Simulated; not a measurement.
# La2S2F2, LDA: a self-consistent calculation at fixed positions

Program: an electronic-structure code (development build), plane waves with its own PAW datasets. The cell is a known structure type with other elements put in, at an estimated volume, with no exact symmetry. It was generated, and needn't be a real material.

## Input

Lengths are in Å, energies in eV and positions fractional. Keys for the starting density, mixing and convergence are left out.

```yaml
crystal:
  lattice:
    - [4.14847506, 0.00447536, -0.04451712]
    - [0.00447536, 4.00555263, -0.06411411]
    - [-0.07710568, -0.11105029, 7.2753592]
  atoms:
    - { symbol: La, position: [0.228591, 0.229172, 0.239372] }
    - { symbol: La, position: [0.747867, 0.739613, 0.774099] }
    - { symbol: S, position: [0.260601, 0.255373, 0.661591] }
    - { symbol: S, position: [0.758902, 0.737872, 0.335034] }
    - { symbol: F, position: [0.738888, 0.256553, 0.998578] }
    - { symbol: F, position: [0.241383, 0.764102, 0.001145] }
kpoints:
  mp_grid: { grid: [4, 5, 3], shift: [0.5, 0.5, 0.0] }
magnetization:
  spin_polarized: false
scf:
  occupations: { method: gaussian, width: 0.0302 }
  lower_state_search: "off"
hamiltonian:
  pseudopotentials: { kind: paw }
  xc: lda
basis:
  ecutwfc: 420
```

## Result

- Free energy: -15491.8169 eV per cell, -2581.9695 eV per atom (its zero depends on the PAW datasets)
- Energy extrapolated to zero smearing: -15491.8169 eV per cell
- Valence electrons: 48
- k-points at the start of the run: 30
- Spin: not polarised

Electrons near each atom are the smooth valence density's integral over a sphere (radii in Å: La 1.40, S 1.32, F 0.96). The spheres may overlap, only waves up to 11 Å⁻¹ are summed, and the values aren't ionic charges.

| Atom | Electrons |
|---|---|
| La 1 | 8.09 |
| La 2 | 8.07 |
| S 3 | 5.33 |
| S 4 | 5.34 |
| F 5 | 6.67 |
| F 6 | 6.67 |

Long-wave Fourier components of the smooth valence density, as its integral over the cell times exp(-iG·r), in electrons:

| h k l | d, Å | Re | Im |
|---|---|---|---|
| 0 0 1 | 7.271 | 9.89 | -0.13 |
| 1 0 0 | 4.148 | 0.60 | 0.04 |
| 0 1 0 | 4.004 | 0.24 | 0.00 |
| 1 0 -1 | 3.636 | 4.40 | 1.68 |
| 0 0 2 | 3.636 | -1.62 | 0.83 |
| 1 0 1 | 3.570 | -4.36 | -0.65 |
| 0 1 -1 | 3.555 | 4.59 | 1.37 |
| 0 1 1 | 3.462 | -3.50 | -0.39 |
| 1 1 0 | 2.883 | -1.56 | -1.08 |
| 1 -1 0 | 2.878 | 1.74 | -1.96 |
| 1 0 -2 | 2.763 | 5.18 | -0.18 |
| 0 1 -2 | 2.735 | 5.33 | 0.21 |
| 1 1 -1 | 2.715 | 12.7 | -0.22 |
| 1 0 2 | 2.706 | -5.90 | 0.17 |

This state isn't known to be the ground state.
